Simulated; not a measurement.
# V2O2Cl2H2, PBE +U: a self-consistent calculation at fixed positions

Program: an electronic-structure code (development build), plane waves with its own PAW datasets. The cell is a known structure type with other elements put in, at an estimated volume. It was generated, and needn't be a real material.

## Input

Lengths are in Å, energies in eV and positions fractional. Keys for the starting density, mixing and convergence are left out.

```yaml
crystal:
  lattice:
    - [3.433351, 0.0, 0.0]
    - [-1.716675, 2.973369, 0.0]
    - [0.0, 0.0, 9.584396]
  atoms:
    - { symbol: V, position: [0.3333, 0.6667, 0.00791], spin: 2.0 }
    - { symbol: V, position: [0.6666, 0.3333, 0.50791], spin: 2.0 }
    - { symbol: O, position: [0.0, 0.0, 0.0892] }
    - { symbol: O, position: [0.0, 0.0, 0.5892] }
    - { symbol: Cl, position: [0.3333, 0.6667, 0.3433] }
    - { symbol: Cl, position: [0.6666, 0.3333, 0.8433] }
    - { symbol: H, position: [0.0, 0.0, 0.18] }
    - { symbol: H, position: [0.0, 0.0, 0.68] }
kpoints:
  mp_grid: { grid: [6, 6, 2], shift: [0.0, 0.0, 0.5] }
magnetization:
  spin_polarized: true
scf:
  occupations: { method: fermi_dirac }
hamiltonian:
  pseudopotentials: { kind: paw }
  xc: pbe
  hubbard:
    sites: [{ species: V, l: d, u_eff: 3.73 }]
    projectors: all-electron-ortho-atomic
basis:
  ecutwfc: 420
```

## Result

- Free energy: -9151.7633 eV per cell, -1143.9704 eV per atom (its zero depends on the PAW datasets)
- Energy extrapolated to zero smearing: -9151.7633 eV per cell
- Valence electrons: 54
- k-points at the start of the run: 21
- Spin: collinear
- Total spin moment of the cell: about 6.0 μB

Electrons near each atom are the smooth valence density's integral over a sphere (radii in Å: V 1.40, O 0.95, Cl 1.28, H 0.66). The spheres may overlap, only waves up to 11 Å⁻¹ are summed, and the values aren't ionic charges. The spin moments are the program's own, from other spheres that don't overlap.

| Atom | Electrons | Spin moment, μB |
|---|---|---|
| V 1 | 12.08 | 2.27 |
| V 2 | 12.08 | 2.27 |
| O 3 | 6.01 | -0.01 |
| O 4 | 6.01 | -0.01 |
| Cl 5 | 6.34 | 0.01 |
| Cl 6 | 6.34 | 0.01 |
| H 7 | 1.36 | 0.00 |
| H 8 | 1.36 | 0.00 |

Long-wave Fourier components of the smooth valence density, as its integral over the cell times exp(-iG·r), in electrons:

| h k l | d, Å | Re | Im |
|---|---|---|---|
| 0 0 2 | 4.792 | 20.7 | -3.09 |
| 1 0 0 | 2.973 | -1.79 | 0.00 |
| 1 -1 0 | 2.973 | -1.79 | 0.00 |
| 0 1 0 | 2.973 | -1.78 | 0.00 |
| 1 0 1 | 2.840 | -5.36 | -10.8 |
| 1 0 -1 | 2.840 | 5.37 | -10.8 |
| 1 -1 1 | 2.840 | 5.36 | 10.8 |
| 1 -1 -1 | 2.840 | -5.37 | 10.8 |
| 0 1 1 | 2.840 | 5.37 | 10.8 |
| 0 1 -1 | 2.840 | -5.37 | 10.8 |
| 1 0 2 | 2.527 | -3.38 | -9.60 |
| 1 0 -2 | 2.527 | -3.38 | 9.60 |
| 1 -1 2 | 2.527 | -3.38 | -9.60 |
| 1 -1 -2 | 2.527 | -3.38 | 9.60 |

This state isn't known to be the ground state.
